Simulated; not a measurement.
# SrZrO3, r2SCAN: a self-consistent calculation at fixed positions

Program: an electronic-structure code (development build), plane waves with its own PAW datasets. The cell is disordered. It was generated, and needn't be a real material.

## Input

Lengths are in Å, energies in eV and positions fractional. Keys for the starting density, mixing and convergence are left out.

```yaml
crystal:
  lattice:
    - [3.990849, 0.358787, 0.18675]
    - [0.595497, 4.295938, -0.730624]
    - [-0.473854, -0.505709, 4.417947]
  atoms:
    - { symbol: Sr, position: [0.499199, 0.70587, 0.917084] }
    - { symbol: Zr, position: [0.903586, 0.988116, 0.522637] }
    - { symbol: O, position: [0.822664, 0.336545, 0.205788] }
    - { symbol: O, position: [0.081065, 0.378945, 0.947538] }
    - { symbol: O, position: [0.33258, 0.260115, 0.466494] }
kpoints:
  mp_grid: { grid: [5, 5, 4], shift: [0.0, 0.5, 0.0] }
magnetization:
  spin_polarized: false
scf:
  occupations: { method: fermi_dirac }
  lower_state_search: "off"
hamiltonian:
  pseudopotentials: { kind: paw }
  xc: r2scan
basis:
  ecutwfc: 500
```

## Result

- Free energy: -9452.5898 eV per cell, -1890.5180 eV per atom (its zero depends on the PAW datasets)
- Energy extrapolated to zero smearing: -9452.5145 eV per cell
- Valence electrons: 40
- k-points at the start of the run: 51
- Spin: not polarised

Electrons near each atom are the smooth valence density's integral over a sphere (radii in Å: Sr 1.40, Zr 1.40, O 0.95). The spheres may overlap, only waves up to 11 Å⁻¹ are summed, and the values aren't ionic charges.

| Atom | Electrons |
|---|---|
| Sr 1 | 8.21 |
| Zr 2 | 9.90 |
| O 3 | 5.52 |
| O 4 | 5.55 |
| O 5 | 5.54 |

Long-wave Fourier components of the smooth valence density, as the integral over the cell of the density times exp(-iG·r), in electrons:

| h k l | d, Å | Re | Im |
|---|---|---|---|
| 0 0 1 | 4.281 | -1.13 | -0.07 |
| 0 1 0 | 4.122 | -0.66 | -6.66 |
| 1 0 0 | 3.918 | 4.13 | 1.82 |
| 0 1 -1 | 3.502 | -5.14 | 3.13 |
| 1 1 0 | 3.181 | 0.41 | -3.20 |
| 1 0 -1 | 2.902 | -5.46 | 1.16 |
| 1 1 -1 | 2.881 | -1.96 | -9.75 |
| 1 0 1 | 2.879 | 0.96 | -2.00 |
| 0 1 1 | 2.624 | -14.1 | 4.63 |
| 1 -1 0 | 2.589 | 3.84 | 7.73 |
| 1 -1 1 | 2.405 | -12.0 | 8.81 |
| 1 1 1 | 2.317 | -3.21 | -10.2 |
| 0 1 -2 | 2.165 | 3.51 | 1.63 |
| 0 0 2 | 2.141 | 7.67 | 3.02 |

This state isn't known to be the ground state.
